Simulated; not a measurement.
# Nb2P2S2, B3LYP: a self-consistent calculation at fixed positions

Program: an electronic-structure code (development build), plane waves with its own PAW datasets. The cell matches entry 4343765 of the Crystallography Open Database, at 0.998 times its volume per atom.

## Input

Lengths are in Å, energies in eV and positions fractional. Keys for the starting density, mixing and convergence are left out.

```yaml
crystal:
  lattice:
    - [0.0, 0.0, 4.722144]
    - [3.435922, 0.0, 0.0]
    - [1.717961, 5.936409, -2.361072]
  atoms:
    - { symbol: Nb, position: [0.6232, 0.8768, 0.2464] }
    - { symbol: Nb, position: [0.3768, 0.1232, 0.7536] }
    - { symbol: P, position: [0.235, 0.5, 0.0] }
    - { symbol: P, position: [0.765, 0.5, 0.0] }
    - { symbol: S, position: [0.212, 0.788, 0.424] }
    - { symbol: S, position: [0.788, 0.212, 0.576] }
kpoints:
  mp_grid: { grid: [3, 4, 2], shift: [0, 0, 0] }
magnetization:
  spin_polarized: false
scf:
  occupations: { method: fermi_dirac }
hamiltonian:
  pseudopotentials: { kind: paw }
  xc: b3lyp
total_charge: 1
basis:
  ecutwfc: 420
```

## Result

The hybrid ran on the mesh above. Its free energy and density were then corrected to a 4×5×3 mesh, by adding the change that a BLYP run showed between the two meshes.

- Free energy: -12479.1966 eV per cell, -2079.8661 eV per atom (its zero depends on the PAW datasets)
- Valence electrons: 47
- k-points at the start of the run: 14
- Spin: not polarised

Electrons near each atom are the smooth valence density's integral over a sphere (radii in Å: Nb 1.40, P 1.39, S 1.32). The spheres may overlap, only waves up to 11 Å⁻¹ are summed, and the values aren't ionic charges.

| Atom | Electrons |
|---|---|
| Nb 1 | 11.26 |
| Nb 2 | 11.26 |
| P 3 | 4.86 |
| P 4 | 4.86 |
| S 5 | 5.40 |
| S 6 | 5.40 |

Long-wave Fourier components of the smooth valence density, as its integral over the cell times exp(-iG·r), in electrons:

| h k l | d, Å | Re | Im |
|---|---|---|---|
| 0 0 1 | 5.936 | -0.49 | 0.00 |
| 1 0 0 | 4.388 | -10.8 | 0.00 |
| 1 0 -1 | 4.388 | -10.8 | 0.00 |
| 0 1 0 | 3.300 | 7.74 | 0.00 |
| 0 1 1 | 3.300 | 7.74 | 0.00 |
| 1 0 1 | 3.033 | 5.90 | 0.00 |
| 1 0 -2 | 3.033 | 5.89 | 0.00 |
| 0 0 2 | 2.968 | -6.70 | 0.00 |
| 1 1 0 | 2.778 | -7.92 | 0.00 |
| 1 -1 -1 | 2.778 | -7.92 | 0.00 |
| 0 1 2 | 2.595 | -12.5 | 0.00 |
| 0 1 -1 | 2.595 | -12.5 | 0.00 |
| 1 1 1 | 2.516 | -3.69 | 0.00 |
| 1 1 -1 | 2.516 | -3.69 | 0.00 |

This state isn't known to be the ground state.
